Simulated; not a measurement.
# Pb2Bi2Se2O4, r2SCAN: a self-consistent calculation at fixed positions

Program: an electronic-structure code (development build), plane waves with its own PAW datasets. The cell is a known structure type with other elements put in, then strained and with its atoms displaced. It was generated, and needn't be a real material.

## Input

Lengths are in Å, energies in eV and positions fractional. Keys for the starting density, mixing and convergence are left out.

```yaml
crystal:
  lattice:
    - [-5.616218, -0.000105, 0.000186]
    - [-0.000104, -5.564808, 4.1e-05]
    - [2.807904, 7.0e-06, 6.200571]
  atoms:
    - { symbol: Pb, position: [0.358136, 0.74486, 0.758302] }
    - { symbol: Pb, position: [0.635507, 0.253462, 0.224095] }
    - { symbol: Bi, position: [0.086658, 0.751589, 0.180333] }
    - { symbol: Bi, position: [0.902825, 0.238252, 0.814517] }
    - { symbol: Se, position: [0.756223, 0.75283, 0.495826] }
    - { symbol: Se, position: [0.25081, 0.244631, 0.499415] }
    - { symbol: O, position: [0.751162, 0.009352, 0.999968] }
    - { symbol: O, position: [0.248609, 0.501618, 0.000724] }
    - { symbol: O, position: [0.242423, 0.010102, 0.995762] }
    - { symbol: O, position: [0.745101, 0.492559, 0.999649] }
kpoints:
  mp_grid: { grid: [4, 3, 3], shift: [0.0, 0.5, 0.0] }
magnetization:
  spin_polarized: false
scf:
  occupations: { method: fermi_dirac }
  lower_state_search: "off"
hamiltonian:
  pseudopotentials: { kind: paw }
  xc: r2scan
basis:
  ecutwfc: 500
```

## Result

- Free energy: -61893.1076 eV per cell, -6189.3108 eV per atom (its zero depends on the PAW datasets)
- Energy extrapolated to zero smearing: -61893.0254 eV per cell
- Valence electrons: 114
- k-points at the start of the run: 19
- Spin: not polarised

Electrons near each atom are the smooth valence density's integral over a sphere (radii in Å: Pb 1.40, Bi 1.40, Se 1.40, O 0.95). The spheres may overlap, only waves up to 11 Å⁻¹ are summed, and the values aren't ionic charges.

| Atom | Electrons |
|---|---|
| Pb 1 | 11.80 |
| Pb 2 | 11.84 |
| Bi 3 | 12.62 |
| Bi 4 | 12.68 |
| Se 5 | 14.88 |
| Se 6 | 14.87 |
| O 7 | 5.67 |
| O 8 | 5.63 |
| O 9 | 5.65 |
| O 10 | 5.65 |

Long-wave Fourier components of the smooth valence density, as its integral over the cell times exp(-iG·r), in electrons:

| h k l | d, Å | Re | Im |
|---|---|---|---|
| 0 0 1 | 6.201 | 6.32 | 0.01 |
| 0 1 0 | 5.565 | 1.10 | -0.87 |
| 1 0 0 | 5.116 | 5.92 | 0.34 |
| 1 0 -1 | 5.116 | 0.64 | 0.96 |
| 0 1 1 | 4.142 | -0.64 | -0.94 |
| 0 1 -1 | 4.141 | -0.17 | -2.20 |
| 1 1 0 | 3.766 | 1.15 | 1.42 |
| 1 1 -1 | 3.766 | 5.79 | -0.90 |
| 1 -1 0 | 3.766 | 1.57 | -0.93 |
| 1 -1 -1 | 3.766 | -3.23 | 0.56 |
| 1 0 1 | 3.329 | 8.69 | 0.70 |
| 1 0 -2 | 3.329 | 5.90 | -0.74 |
| 0 0 2 | 3.100 | 14.7 | -1.12 |
| 1 1 1 | 2.857 | 46.1 | 1.97 |

This state isn't known to be the ground state.
